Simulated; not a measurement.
# Lu4P8Au4, r2SCAN: a self-consistent calculation at fixed positions

Program: an electronic-structure code (development build), plane waves with its own PAW datasets. The cell is a known structure type with other elements put in, at an estimated volume. It was generated, and needn't be a real material.

## Input

Lengths are in Å, energies in eV and positions fractional. Keys for the starting density, mixing and convergence are left out.

```yaml
crystal:
  lattice:
    - [0.0, 8.823607, 0.0]
    - [4.289585, 0.0, 0.0]
    - [2.144793, 4.411804, -8.250251]
  atoms:
    - { symbol: Lu, position: [0.7966, 0.2966, 0.4068] }
    - { symbol: Lu, position: [0.2034, 0.7034, 0.5932] }
    - { symbol: Lu, position: [0.76146, 0.5, 0.0] }
    - { symbol: Lu, position: [0.23854, 0.5, 0.0] }
    - { symbol: P, position: [0.92278, 0.92278, 0.15444] }
    - { symbol: P, position: [0.07722, 0.07722, 0.84556] }
    - { symbol: P, position: [0.46061, 0.30345, 0.3931] }
    - { symbol: P, position: [0.14629, 0.30345, 0.3931] }
    - { symbol: P, position: [0.53939, 0.69655, 0.6069] }
    - { symbol: P, position: [0.85371, 0.69655, 0.6069] }
    - { symbol: P, position: [0.57946, 0.07946, 0.84108] }
    - { symbol: P, position: [0.42054, 0.92054, 0.15892] }
    - { symbol: Au, position: [0.39578, 0.1474, 0.7052] }
    - { symbol: Au, position: [0.89902, 0.1474, 0.7052] }
    - { symbol: Au, position: [0.60422, 0.8526, 0.2948] }
    - { symbol: Au, position: [0.10098, 0.8526, 0.2948] }
kpoints:
  mp_grid: { grid: [3, 4, 2], shift: [0.0, 0.5, 0.0] }
magnetization:
  spin_polarized: false
scf:
  occupations: { method: fermi_dirac }
  lower_state_search: "off"
hamiltonian:
  pseudopotentials: { kind: paw }
  xc: r2scan
basis:
  ecutwfc: 500
```

## Result

- Free energy: -117706.1708 eV per cell, -7356.6357 eV per atom (its zero depends on the PAW datasets)
- Energy extrapolated to zero smearing: -117706.0088 eV per cell
- Valence electrons: 216
- k-points at the start of the run: 12
- Spin: not polarised

Electrons near each atom are the smooth valence density's integral over a sphere (radii in Å: Lu 1.40, P 1.39, Au 1.40). The spheres may overlap, only waves up to 11 Å⁻¹ are summed, and the values aren't ionic charges.

| Atom | Electrons |
|---|---|
| Lu 1 | 22.78 |
| Lu 2 | 22.78 |
| Lu 3 | 22.59 |
| Lu 4 | 22.59 |
| P 5 | 4.61 |
| P 6 | 4.61 |
| P 7 | 4.63 |
| P 8 | 4.62 |
| P 9 | 4.63 |
| P 10 | 4.62 |
| P 11 | 4.38 |
| P 12 | 4.38 |
| Au 13 | 18.17 |
| Au 14 | 18.17 |
| Au 15 | 18.17 |
| Au 16 | 18.17 |

Long-wave Fourier components of the smooth valence density, as its integral over the cell times exp(-iG·r), in electrons:

| h k l | d, Å | Re | Im |
|---|---|---|---|
| 0 0 1 | 8.250 | -16.0 | 0.00 |
| 1 0 0 | 7.781 | 14.1 | 0.00 |
| 1 0 1 | 7.781 | 14.1 | 0.00 |
| 1 0 -1 | 4.668 | -23.3 | 0.00 |
| 1 0 2 | 4.668 | -23.3 | 0.00 |
| 2 0 1 | 4.412 | -51.7 | 0.00 |
| 0 1 0 | 4.152 | -9.84 | 0.00 |
| 0 1 1 | 4.152 | -9.84 | 0.00 |
| 0 0 2 | 4.125 | 4.24 | 0.00 |
| 2 0 0 | 3.890 | -45.7 | 0.00 |
| 2 0 2 | 3.890 | -45.7 | 0.00 |
| 1 1 1 | 3.858 | -34.9 | 0.00 |
| 1 -1 0 | 3.858 | -34.9 | 0.00 |
| 1 1 0 | 3.495 | 24.1 | 0.00 |

This state isn't known to be the ground state.
